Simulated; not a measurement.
# Si2Ir2Ho, PBE: a self-consistent calculation at fixed positions

Program: an electronic-structure code (development build), plane waves with its own PAW datasets. The cell matches entry 1539465 of the Crystallography Open Database, at 1.024 times its volume per atom.

## Input

Lengths are in Å, energies in eV and positions fractional. Keys for the starting density, mixing and convergence are left out.

```yaml
crystal:
  lattice:
    - [-2.03689917, 2.03689917, 4.8916824]
    - [2.03689917, -2.03689917, 4.8916824]
    - [2.03689917, 2.03689917, -4.8916824]
  atoms:
    - { symbol: Si, position: [0.375, 0.375, 0.0] }
    - { symbol: Si, position: [0.625, 0.625, 0.0] }
    - { symbol: Ir, position: [0.75, 0.25, 0.5], spin: 1.0 }
    - { symbol: Ir, position: [0.25, 0.75, 0.5], spin: 1.0 }
    - { symbol: Ho, position: [0.0, 0.0, 0.0], spin: 4.0 }
kpoints:
  mp_grid: { grid: [5, 5, 6], shift: [0.0, 0.0, 0.5] }
magnetization:
  spin_polarized: true
scf:
  occupations: { method: fermi_dirac }
hamiltonian:
  pseudopotentials: { kind: paw }
  xc: pbe
basis:
  ecutwfc: 420
```

## Result

- Free energy: -36466.7202 eV per cell, -7293.3440 eV per atom (its zero depends on the PAW datasets)
- Energy extrapolated to zero smearing: -36466.6675 eV per cell
- Valence electrons: 63
- k-points at the start of the run: 45
- Spin: collinear
- Total spin moment of the cell: about 3.6 μB

Electrons near each atom are the smooth valence density's integral over a sphere (radii in Å: Si 1.40, Ir 1.40, Ho 1.40). The spheres may overlap, only waves up to 11 Å⁻¹ are summed, and the values aren't ionic charges. The spin moments are the program's own, from other spheres that don't overlap.

| Atom | Electrons | Spin moment, μB |
|---|---|---|
| Si 1 | 4.16 | 0.00 |
| Si 2 | 4.16 | 0.00 |
| Ir 3 | 16.35 | 0.00 |
| Ir 4 | 16.35 | 0.00 |
| Ho 5 | 18.90 | 3.61 |

Long-wave Fourier components of the smooth valence density, as its integral over the cell times exp(-iG·r), in electrons:

| h k l | d, Å | Re | Im |
|---|---|---|---|
| 1 1 -1 | 4.892 | -10.2 | 0.00 |
| 0 1 0 | 3.761 | 12.9 | 0.00 |
| 0 1 -1 | 3.761 | 12.9 | 0.00 |
| 1 0 0 | 3.761 | 12.9 | 0.00 |
| 1 0 -1 | 3.761 | 12.9 | 0.00 |
| 0 0 1 | 2.881 | -4.13 | 0.00 |
| 1 -1 0 | 2.881 | -4.13 | 0.00 |
| 1 2 -2 | 2.546 | 12.8 | 0.00 |
| 1 2 -1 | 2.546 | 12.8 | 0.00 |
| 2 1 -2 | 2.546 | 12.8 | 0.00 |
| 2 1 -1 | 2.546 | 12.8 | 0.00 |
| 0 2 -1 | 2.482 | 27.6 | 0.00 |
| 1 1 0 | 2.482 | 27.6 | 0.00 |
| 1 1 -2 | 2.482 | 27.6 | 0.00 |

This state isn't known to be the ground state. An open f shell has many self-consistent states, and a run often ends in a higher one.
